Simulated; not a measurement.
# N, r2SCAN: a self-consistent calculation at fixed positions

Program: an electronic-structure code (development build), plane waves with its own PAW datasets. The system is an isolated atom, molecule or cluster in a periodic box.

## Input

Lengths are in Å, energies in eV and positions fractional. Keys for the starting density, mixing and convergence are left out.

```yaml
crystal:
  lattice:
    - [9.669762, 0.0, 0.0]
    - [0.0, 8.932611, 0.0]
    - [0.0, 0.0, 8.981197]
  atoms:
    - { symbol: "N", position: [0.5, 0.5, 0.5], spin: 3.0 }
kpoints:
  mp_grid: { grid: [1, 1, 1], shift: [0.0, 0.0, 0.0] }
magnetization:
  spin_polarized: true
scf:
  occupations: { method: fermi_dirac, width: 0.0223 }
hamiltonian:
  pseudopotentials: { kind: paw }
  xc: r2scan
basis:
  ecutwfc: 500
```

## Result

- Free energy: -380.0229 eV per cell, -380.0229 eV per atom (its zero depends on the PAW datasets)
- Energy extrapolated to zero smearing: -380.0229 eV per cell
- Valence electrons: 5
- k-points at the start of the run: 1
- Spin: collinear
- Total spin moment of the cell: about 3.0 μB

Electrons near each atom are the smooth valence density's integral over a sphere (radii in Å: N 1.02). The spheres may overlap, only waves up to 11 Å⁻¹ are summed, and the values aren't ionic charges. The spin moments are the program's own, from other spheres that don't overlap.

| Atom | Electrons | Spin moment, μB |
|---|---|---|
| N 1 | 4.05 | 3.00 |

Long-wave Fourier components of the smooth valence density, as its integral over the cell times exp(-iG·r), in electrons:

| h k l | d, Å | Re | Im |
|---|---|---|---|
| 1 0 0 | 9.670 | -4.77 | 0.00 |
| 0 0 1 | 8.981 | -4.73 | 0.00 |
| 0 1 0 | 8.933 | -4.73 | 0.00 |
| 1 0 1 | 6.581 | 4.52 | 0.00 |
| 1 0 -1 | 6.581 | 4.52 | 0.00 |
| 1 1 0 | 6.561 | 4.52 | 0.00 |
| 1 -1 0 | 6.561 | 4.52 | 0.00 |
| 0 1 1 | 6.333 | 4.48 | 0.00 |
| 0 1 -1 | 6.333 | 4.48 | 0.00 |
| 1 1 1 | 5.298 | -4.28 | 0.00 |
| 1 1 -1 | 5.298 | -4.28 | 0.00 |
| 1 -1 1 | 5.298 | -4.28 | 0.00 |
| 1 -1 -1 | 5.298 | -4.28 | 0.00 |
| 2 0 0 | 4.835 | 4.16 | 0.00 |

This state isn't known to be the ground state.
